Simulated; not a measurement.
# Sc2Fe2O6, a composed functional +U: a self-consistent calculation at fixed positions

Program: an electronic-structure code (development build), plane waves with its own PAW datasets. The cell is strained, with displaced atoms. It was generated, and needn't be a real material.

## Input

Lengths are in Å, energies in eV and positions fractional. Keys for the starting density, mixing and convergence are left out.

```yaml
crystal:
  lattice:
    - [2.513391, 4.227936, 0.039489]
    - [-2.634858, 4.298065, 0.124875]
    - [-0.035838, -2.75717, 4.560996]
  atoms:
    - { symbol: Sc, position: [0.212333, 0.207035, 0.6292] }
    - { symbol: Sc, position: [0.719674, 0.707398, 0.130666] }
    - { symbol: Fe, position: [0.993153, 0.002545, 0.996416], spin: 4.0 }
    - { symbol: Fe, position: [0.503096, 0.494186, 0.496058], spin: 4.0 }
    - { symbol: O, position: [0.121756, 0.403543, 0.314469] }
    - { symbol: O, position: [0.7918, 0.129621, 0.313413] }
    - { symbol: O, position: [0.408665, 0.79948, 0.31359] }
    - { symbol: O, position: [0.299253, 0.898385, 0.811966] }
    - { symbol: O, position: [0.892965, 0.623075, 0.809121] }
    - { symbol: O, position: [0.62152, 0.294934, 0.804081] }
kpoints:
  mp_grid: { grid: [4, 4, 4], shift: [0.0, 0.0, 0.0] }
magnetization:
  spin_polarized: true
scf:
  occupations: { method: fermi_dirac }
hamiltonian:
  pseudopotentials: { kind: paw }
  xc:
    exchange: { pbe: { weight: 1.0, kappa: 0.458, mu: 0.1163 } }
    correlation: pbe
  hubbard:
    sites: [{ species: Fe, l: d, u_eff: 3.46 }]
    projectors: all-electron-ortho-atomic
basis:
  ecutwfc: 420
```

## Result

- Free energy: -16440.1156 eV per cell, -1644.0116 eV per atom (its zero depends on the PAW datasets)
- Energy extrapolated to zero smearing: -16440.1156 eV per cell
- Valence electrons: 90
- k-points at the start of the run: 36
- Spin: collinear
- Total spin moment of the cell: about 0.0 μB

Electrons near each atom are the smooth valence density's integral over a sphere (radii in Å: Sc 1.40, Fe 1.40, O 0.95). The spheres may overlap, only waves up to 11 Å⁻¹ are summed, and the values aren't ionic charges. The spin moments are the program's own, from other spheres that don't overlap.

| Atom | Electrons | Spin moment, μB |
|---|---|---|
| Sc 1 | 10.44 | -0.02 |
| Sc 2 | 10.48 | 0.02 |
| Fe 3 | 16.06 | -3.69 |
| Fe 4 | 16.25 | 3.66 |
| O 5 | 5.79 | 0.07 |
| O 6 | 5.76 | 0.04 |
| O 7 | 5.76 | 0.04 |
| O 8 | 5.77 | -0.06 |
| O 9 | 5.76 | -0.06 |
| O 10 | 5.78 | -0.04 |

Long-wave Fourier components of the smooth valence density, as the integral over the cell of the density times exp(-iG·r), in electrons:

| h k l | d, Å | Re | Im |
|---|---|---|---|
| 0 0 1 | 4.612 | -0.57 | 0.12 |
| 0 1 0 | 4.303 | -0.08 | -0.72 |
| 1 0 0 | 4.142 | -0.20 | 1.35 |
| 1 1 -1 | 4.029 | -0.32 | -0.14 |
| 1 0 -1 | 3.698 | 14.4 | 10.1 |
| 1 1 0 | 3.688 | 13.4 | -9.67 |
| 0 1 -1 | 3.669 | 14.2 | 9.72 |
| 0 1 1 | 2.797 | 24.5 | 10.7 |
| 1 0 1 | 2.697 | 24.4 | 9.59 |
| 1 1 -2 | 2.638 | 23.2 | -9.17 |
| 1 -1 0 | 2.572 | 19.6 | -0.56 |
| 1 2 -1 | 2.515 | 20.1 | 0.89 |
| 2 1 -1 | 2.458 | 18.8 | -0.03 |
| 1 1 1 | 2.361 | 0.07 | 0.43 |

This state isn't known to be the ground state.
